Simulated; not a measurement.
# N3Er9In3, a composed functional: a self-consistent calculation at fixed positions

Program: an electronic-structure code (development build), plane waves with its own PAW datasets. The cell is a slab in vacuum. It was generated, and needn't be a real material.

## Input

Lengths are in Å, energies in eV and positions fractional. Keys for the starting density, mixing and convergence are left out.

```yaml
crystal:
  lattice:
    - [4.512526, 0.0, 0.0]
    - [0.306463, -4.897355, 0.0]
    - [0.0, 0.0, 29.10454474]
  atoms:
    - { symbol: "N", position: [0.490499, 0.505955, 0.29292214] }
    - { symbol: "N", position: [0.472442, 0.530729, 0.46004765] }
    - { symbol: "N", position: [0.423398, 0.577062, 0.62498814] }
    - { symbol: Er, position: [0.998328, 0.508012, 0.29207287] }
    - { symbol: Er, position: [0.9754, 0.530333, 0.45765732] }
    - { symbol: Er, position: [0.929262, 0.573002, 0.62234386] }
    - { symbol: Er, position: [0.48292, 0.524987, 0.37534745] }
    - { symbol: Er, position: [0.433293, 0.557901, 0.53970664] }
    - { symbol: Er, position: [0.413075, 0.582725, 0.70794939] }
    - { symbol: Er, position: [0.49504, 0.009316, 0.29205061] }
    - { symbol: Er, position: [0.460871, 0.032995, 0.4577068] }
    - { symbol: Er, position: [0.428608, 0.069731, 0.62449672] }
    - { symbol: In, position: [0.978642, 0.011676, 0.3776512] }
    - { symbol: In, position: [0.945364, 0.054389, 0.54127903] }
    - { symbol: In, position: [0.900346, 0.082129, 0.70562916] }
kpoints:
  mp_grid: { grid: [4, 4, 1], shift: [0.0, 0.5, 0.0] }
magnetization:
  spin_polarized: false
scf:
  occupations: { method: fermi_dirac, width: 0.0205 }
  lower_state_search: "off"
hamiltonian:
  pseudopotentials: { kind: paw }
  xc:
    exchange: { pbe: { weight: 1.0, kappa: 1.122, mu: 0.2236 } }
    correlation: { pbe: { weight: 1.0, beta: 0.0801 } }
efield:
  axis: 3
  dipole_correction: true
basis:
  ecutwfc: 420
```

## Result

- Free energy: -126785.0980 eV per cell, -8452.3399 eV per atom (its zero depends on the PAW datasets)
- Energy extrapolated to zero smearing: -126784.9012 eV per cell
- Valence electrons: 252
- k-points at the start of the run: 8
- Spin: not polarised

Electrons near each atom are the smooth valence density's integral over a sphere (radii in Å: N 1.02, Er 1.40, In 1.40). The spheres may overlap, only waves up to 11 Å⁻¹ are summed, and the values aren't ionic charges.

| Atom | Electrons |
|---|---|
| N 1 | 4.82 |
| N 2 | 4.89 |
| N 3 | 4.87 |
| Er 4 | 20.19 |
| Er 5 | 20.23 |
| Er 6 | 20.22 |
| Er 7 | 20.09 |
| Er 8 | 20.11 |
| Er 9 | 19.99 |
| Er 10 | 20.04 |
| Er 11 | 20.09 |
| Er 12 | 20.08 |
| In 13 | 11.57 |
| In 14 | 11.56 |
| In 15 | 11.48 |

Long-wave Fourier components of the smooth valence density, as its integral over the cell times exp(-iG·r), in electrons:

| h k l | d, Å | Re | Im |
|---|---|---|---|
| 0 0 1 | 29.105 | -162 | -7.79 |
| 0 0 2 | 14.552 | 2.01 | 0.55 |
| 0 0 3 | 9.701 | 55.6 | 9.29 |
| 0 0 4 | 7.276 | -0.90 | 0.28 |
| 0 0 5 | 5.821 | -37.3 | -25.1 |
| 0 1 0 | 4.897 | -34.5 | 12.0 |
| 0 0 6 | 4.851 | -0.19 | 37.2 |
| 0 1 1 | 4.830 | 17.9 | -7.47 |
| 0 1 -1 | 4.830 | 26.9 | -7.96 |
| 0 1 2 | 4.642 | 2.55 | -1.83 |
| 0 1 -2 | 4.642 | -4.03 | 1.71 |
| 1 0 0 | 4.504 | -33.7 | -12.8 |
| 1 0 1 | 4.451 | 25.3 | 8.27 |
| 1 0 -1 | 4.451 | 17.2 | 9.24 |

This state isn't known to be the ground state.
